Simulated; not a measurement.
# InNBe3, r2SCAN: a self-consistent calculation at fixed positions

Program: an electronic-structure code (development build), plane waves with its own PAW datasets. The cell is a known structure type with other elements put in, at an estimated volume. It was generated, and needn't be a real material.

## Input

Lengths are in Å, energies in eV and positions fractional. Keys for the starting density, mixing and convergence are left out.

```yaml
crystal:
  lattice:
    - [3.822449, 0.0, 0.0]
    - [0.0, 3.822449, 0.0]
    - [0.0, 0.0, 3.822449]
  atoms:
    - { symbol: In, position: [0.0, 0.0, 0.0] }
    - { symbol: "N", position: [0.5, 0.5, 0.5] }
    - { symbol: Be, position: [0.5, 0.5, 0.0] }
    - { symbol: Be, position: [0.0, 0.5, 0.5] }
    - { symbol: Be, position: [0.5, 0.0, 0.5] }
kpoints:
  mp_grid: { grid: [5, 5, 5], shift: [0.5, 0.5, 0.5] }
magnetization:
  spin_polarized: false
scf:
  occupations: { method: fermi_dirac, width: 0.0458 }
  lower_state_search: "off"
hamiltonian:
  pseudopotentials: { kind: paw }
  xc: r2scan
basis:
  ecutwfc: 500
```

## Result

- Free energy: -6275.4075 eV per cell, -1255.0815 eV per atom (its zero depends on the PAW datasets)
- Energy extrapolated to zero smearing: -6275.4034 eV per cell
- Valence electrons: 24
- k-points at the start of the run: 10
- Spin: not polarised

Electrons near each atom are the smooth valence density's integral over a sphere (radii in Å: In 1.40, N 1.02, Be 1.31). The spheres may overlap, only waves up to 11 Å⁻¹ are summed, and the values aren't ionic charges.

| Atom | Electrons |
|---|---|
| In 1 | 11.74 |
| N 2 | 4.95 |
| Be 3 | 2.02 |
| Be 4 | 2.02 |
| Be 5 | 2.02 |

Long-wave Fourier components of the smooth valence density, as its integral over the cell times exp(-iG·r), in electrons:

| h k l | d, Å | Re | Im |
|---|---|---|---|
| 0 0 1 | 3.822 | 4.27 | 0.00 |
| 0 1 0 | 3.822 | 4.27 | 0.00 |
| 1 0 0 | 3.822 | 4.27 | 0.00 |
| 0 1 1 | 2.703 | 9.65 | 0.00 |
| 0 1 -1 | 2.703 | 9.65 | 0.00 |
| 1 0 1 | 2.703 | 9.65 | 0.00 |
| 1 0 -1 | 2.703 | 9.65 | 0.00 |
| 1 1 0 | 2.703 | 9.65 | 0.00 |
| 1 -1 0 | 2.703 | 9.65 | 0.00 |
| 1 1 1 | 2.207 | 3.13 | 0.00 |
| 1 1 -1 | 2.207 | 3.13 | 0.00 |
| 1 -1 1 | 2.207 | 3.13 | 0.00 |
| 1 -1 -1 | 2.207 | 3.13 | 0.00 |
| 0 0 2 | 1.911 | 6.29 | 0.00 |

This state isn't known to be the ground state.
